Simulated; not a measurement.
# FeO3Sr, HSE06: a self-consistent calculation at fixed positions

Program: an electronic-structure code (development build), plane waves with its own PAW datasets. The cell is a known structure type with other elements put in, then strained and with its atoms displaced. It was generated, and needn't be a real material.

## Input

Lengths are in Å, energies in eV and positions fractional. Keys for the starting density, mixing and convergence are left out.

```yaml
crystal:
  lattice:
    - [4.007361, -0.00205, 0.002299]
    - [-0.00205, 4.006666, 0.000617]
    - [0.002299, 0.000617, 4.008304]
  atoms:
    - { symbol: Fe, position: [0.555212, 0.526842, 0.474622], spin: 4.0 }
    - { symbol: O, position: [0.515115, 0.483425, 0.981742] }
    - { symbol: O, position: [0.026728, 0.508741, 0.529376] }
    - { symbol: O, position: [0.492586, 0.009079, 0.494713] }
    - { symbol: Sr, position: [0.974497, 0.026071, 0.998475] }
kpoints:
  mp_grid: { grid: [3, 3, 3], shift: [0, 0, 0] }
magnetization:
  spin_polarized: true
scf:
  occupations: { method: fermi_dirac }
hamiltonian:
  pseudopotentials: { kind: paw }
  xc: hse06
basis:
  ecutwfc: 420
```

## Result

The hybrid ran on the mesh above. Its free energy and density were then corrected to a 5×5×5 mesh, by adding the change that a PBE run showed between the two meshes.

- Free energy: -9729.3296 eV per cell, -1945.8659 eV per atom (its zero depends on the PAW datasets)
- Valence electrons: 44
- k-points at the start of the run: 14
- Spin: collinear
- Total spin moment of the cell: about 3.9 μB

Electrons near each atom are the smooth valence density's integral over a sphere (radii in Å: Fe 1.40, O 0.95, Sr 1.40). The spheres may overlap, only waves up to 11 Å⁻¹ are summed, and the values aren't ionic charges. The spin moments are the program's own, from other spheres that don't overlap.

| Atom | Electrons | Spin moment, μB |
|---|---|---|
| Fe 1 | 15.80 | 3.60 |
| O 2 | 5.64 | 0.00 |
| O 3 | 5.64 | 0.04 |
| O 4 | 5.63 | 0.01 |
| Sr 5 | 7.99 | 0.00 |

Long-wave Fourier components of the smooth valence density, as the integral over the cell of the density times exp(-iG·r), in electrons:

| h k l | d, Å | Re | Im |
|---|---|---|---|
| 0 0 1 | 4.008 | -11.4 | -0.57 |
| 1 0 0 | 4.007 | -11.1 | 4.69 |
| 0 1 0 | 4.007 | -11.5 | 0.57 |
| 1 0 1 | 2.836 | 10.7 | 0.49 |
| 1 -1 0 | 2.835 | 10.2 | -1.36 |
| 0 1 1 | 2.834 | 10.6 | -2.64 |
| 0 1 -1 | 2.833 | 10.0 | -3.24 |
| 1 0 -1 | 2.832 | 9.35 | -3.70 |
| 1 1 0 | 2.832 | 9.36 | -4.30 |
| 1 -1 1 | 2.315 | 4.25 | 0.34 |
| 1 1 1 | 2.314 | 4.89 | 2.42 |
| 1 -1 -1 | 2.314 | 4.79 | 3.50 |
| 1 1 -1 | 2.312 | 6.64 | 5.19 |
| 0 0 2 | 2.004 | 18.9 | 2.47 |

This state isn't known to be the ground state. The atoms' spin moments are those before the correction to the finer mesh. A hybrid can settle in a wrong state on a partly filled d or f shell, so these values are doubtful.
